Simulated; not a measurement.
# Rb2Al2F8, r2SCAN: a self-consistent calculation at fixed positions

Program: an electronic-structure code (development build), plane waves with its own PAW datasets. The cell matches entry 1000454 of the Crystallography Open Database, at 1.036 times its volume per atom.

## Input

Lengths are in Å, energies in eV and positions fractional. Keys for the starting density, mixing and convergence are left out.

```yaml
crystal:
  lattice:
    - [5.197633, 0.0, 0.0]
    - [0.0, 5.197633, 0.0]
    - [0.0, 0.0, 6.364837]
  atoms:
    - { symbol: Rb, position: [0.0, 0.5, 0.5] }
    - { symbol: Rb, position: [0.5, 0.0, 0.5] }
    - { symbol: Al, position: [0.0, 0.0, 0.0] }
    - { symbol: Al, position: [0.5, 0.5, 0.0] }
    - { symbol: F, position: [0.2801, 0.2199, 0.0] }
    - { symbol: F, position: [0.7801, 0.2801, 0.0] }
    - { symbol: F, position: [0.7199, 0.7801, 0.0] }
    - { symbol: F, position: [0.2199, 0.7199, 0.0] }
    - { symbol: F, position: [0.0, 0.0, 0.2771] }
    - { symbol: F, position: [0.5, 0.5, 0.7229] }
    - { symbol: F, position: [0.0, 0.0, 0.7229] }
    - { symbol: F, position: [0.5, 0.5, 0.2771] }
kpoints:
  mp_grid: { grid: [4, 4, 3], shift: [0.0, 0.0, 0.0] }
magnetization:
  spin_polarized: false
scf:
  occupations: { method: fermi_dirac }
  lower_state_search: "off"
hamiltonian:
  pseudopotentials: { kind: paw }
  xc: r2scan
basis:
  ecutwfc: 500
```

## Result

- Free energy: -14135.4436 eV per cell, -1177.9536 eV per atom (its zero depends on the PAW datasets)
- Energy extrapolated to zero smearing: -14135.4436 eV per cell
- Valence electrons: 80
- k-points at the start of the run: 12
- Spin: not polarised

Electrons near each atom are the smooth valence density's integral over a sphere (radii in Å: Rb 1.40, Al 1.40, F 0.96). The spheres may overlap, only waves up to 11 Å⁻¹ are summed, and the values aren't ionic charges.

| Atom | Electrons |
|---|---|
| Rb 1 | 7.46 |
| Rb 2 | 7.46 |
| Al 3 | 4.45 |
| Al 4 | 4.45 |
| F 5 | 6.83 |
| F 6 | 6.83 |
| F 7 | 6.83 |
| F 8 | 6.83 |
| F 9 | 6.80 |
| F 10 | 6.80 |
| F 11 | 6.80 |
| F 12 | 6.80 |

Long-wave Fourier components of the smooth valence density, as its integral over the cell times exp(-iG·r), in electrons:

| h k l | d, Å | Re | Im |
|---|---|---|---|
| 0 0 1 | 6.365 | 11.5 | 0.00 |
| 1 1 0 | 3.675 | 14.5 | 0.00 |
| 1 -1 0 | 3.675 | 14.5 | 0.00 |
| 1 1 1 | 3.183 | 5.19 | 0.00 |
| 1 1 -1 | 3.183 | 5.19 | 0.00 |
| 1 -1 1 | 3.183 | 5.19 | 0.00 |
| 1 -1 -1 | 3.183 | 5.19 | 0.00 |
| 0 0 2 | 3.182 | 11.0 | 0.00 |
| 0 2 0 | 2.599 | 8.58 | 0.00 |
| 2 0 0 | 2.599 | 8.58 | 0.00 |
| 0 2 1 | 2.406 | -26.8 | 0.00 |
| 0 2 -1 | 2.406 | -26.8 | 0.00 |
| 2 0 1 | 2.406 | -26.8 | 0.00 |
| 2 0 -1 | 2.406 | -26.8 | 0.00 |

This state isn't known to be the ground state.
